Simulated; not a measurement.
# Mo4N2Cl, B3LYP: a self-consistent calculation at fixed positions

Program: an electronic-structure code (development build), plane waves with its own PAW datasets. The cell is a crystal's, with a point defect. It was generated, and needn't be a real material.

## Input

Lengths are in Å, energies in eV and positions fractional. Keys for the starting density, mixing and convergence are left out.

```yaml
crystal:
  lattice:
    - [-0.003723, 4.765323, 0.115792]
    - [4.789386, -0.003723, -0.028521]
    - [2.419994, 2.270522, -4.410765]
  atoms:
    - { symbol: Mo, position: [0.263273, 0.306435, 0.46958] }
    - { symbol: Mo, position: [0.038049, 0.532418, 0.987806] }
    - { symbol: Mo, position: [0.534232, 0.996695, 0.025235] }
    - { symbol: Mo, position: [0.663466, 0.736443, 0.537513] }
    - { symbol: "N", position: [0.938065, 0.02497, 0.002767] }
    - { symbol: "N", position: [0.743478, 0.204048, 0.479991] }
    - { symbol: Cl, position: [0.59649, 0.527394, 0.047835] }
kpoints:
  mp_grid: { grid: [3, 3, 2], shift: [0, 0, 0] }
magnetization:
  spin_polarized: false
scf:
  occupations: { method: fermi_dirac, width: 0.1003 }
hamiltonian:
  pseudopotentials: { kind: paw }
  xc: b3lyp
basis:
  ecutwfc: 420
```

## Result

The hybrid ran on the mesh above. Its free energy and density were then corrected to a 4×4×4 mesh, by adding the change that a BLYP run showed between the two meshes.

- Free energy: -21715.9572 eV per cell, -3102.2796 eV per atom (its zero depends on the PAW datasets)
- Valence electrons: 73
- k-points at the start of the run: 10
- Spin: not polarised

Electrons near each atom are the smooth valence density's integral over a sphere (radii in Å: Mo 1.40, N 1.02, Cl 1.28). The spheres may overlap, only waves up to 11 Å⁻¹ are summed, and the values aren't ionic charges.

| Atom | Electrons |
|---|---|
| Mo 1 | 12.90 |
| Mo 2 | 12.96 |
| Mo 3 | 12.94 |
| Mo 4 | 12.52 |
| N 5 | 4.92 |
| N 6 | 4.79 |
| Cl 7 | 7.59 |

Long-wave Fourier components of the smooth valence density, as its integral over the cell times exp(-iG·r), in electrons:

| h k l | d, Å | Re | Im |
|---|---|---|---|
| 0 0 1 | 4.450 | 5.00 | -2.54 |
| 1 0 0 | 4.286 | -6.58 | 6.68 |
| 0 1 1 | 4.239 | -1.89 | 5.06 |
| 0 1 0 | 4.196 | -3.77 | -0.82 |
| 1 0 1 | 4.115 | 4.11 | 3.83 |
| 1 -1 0 | 3.378 | 2.15 | 9.70 |
| 1 1 1 | 3.375 | 2.24 | 2.89 |
| 1 -1 -1 | 2.749 | -17.6 | -3.54 |
| 1 1 0 | 2.724 | -16.6 | 2.90 |
| 1 1 2 | 2.655 | -19.5 | 3.95 |
| 1 -1 1 | 2.636 | -17.3 | -2.91 |
| 1 0 -1 | 2.575 | 6.01 | -0.74 |
| 0 1 2 | 2.536 | 4.85 | -3.02 |
| 0 1 -1 | 2.509 | 5.16 | 4.31 |

This state isn't known to be the ground state.
